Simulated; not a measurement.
# WTe, LDA: a self-consistent calculation at fixed positions

Program: an electronic-structure code (development build), plane waves with its own PAW datasets. The cell is a known structure type with other elements put in, at an estimated volume. It was generated, and needn't be a real material.

## Input

Lengths are in Å, energies in eV and positions fractional. Keys for the starting density, mixing and convergence are left out.

```yaml
crystal:
  lattice:
    - [0.0, 2.903658, 2.903658]
    - [2.903658, 0.0, 2.903658]
    - [2.903658, 2.903658, 0.0]
  atoms:
    - { symbol: W, position: [0.0, 0.0, 0.0] }
    - { symbol: Te, position: [0.25, 0.25, 0.25] }
kpoints:
  mp_grid: { grid: [5, 5, 5], shift: [0.0, 0.0, 0.0] }
magnetization:
  spin_polarized: false
scf:
  occupations: { method: fermi_dirac }
  lower_state_search: "off"
hamiltonian:
  pseudopotentials: { kind: paw }
  xc: lda
basis:
  ecutwfc: 420
```

## Result

- Free energy: -16953.8191 eV per cell, -8476.9095 eV per atom (its zero depends on the PAW datasets)
- Energy extrapolated to zero smearing: -16953.7627 eV per cell
- Valence electrons: 30
- k-points at the start of the run: 10
- Spin: not polarised

Electrons near each atom are the smooth valence density's integral over a sphere (radii in Å: W 1.40, Te 1.40). The spheres may overlap, only waves up to 11 Å⁻¹ are summed, and the values aren't ionic charges.

| Atom | Electrons |
|---|---|
| W 1 | 12.76 |
| Te 2 | 14.67 |

Long-wave Fourier components of the smooth valence density, as its integral over the cell times exp(-iG·r), in electrons:

| h k l | d, Å | Re | Im |
|---|---|---|---|
| 0 0 1 | 3.353 | 8.28 | -10.3 |
| 0 1 0 | 3.353 | 8.28 | -10.3 |
| 1 0 0 | 3.353 | 8.28 | -10.3 |
| 1 1 1 | 3.353 | 8.28 | 10.3 |
| 0 1 1 | 2.904 | -1.99 | 0.00 |
| 1 0 1 | 2.904 | -1.99 | 0.00 |
| 1 1 0 | 2.904 | -1.99 | 0.00 |
| 0 1 -1 | 2.053 | 10.4 | 0.00 |
| 1 0 -1 | 2.053 | 10.4 | 0.00 |
| 1 1 2 | 2.053 | 10.4 | 0.00 |
| 1 2 1 | 2.053 | 10.4 | 0.00 |
| 1 -1 0 | 2.053 | 10.4 | 0.00 |
| 2 1 1 | 2.053 | 10.4 | 0.00 |
| 0 1 2 | 1.751 | 2.89 | 4.86 |

This state isn't known to be the ground state.
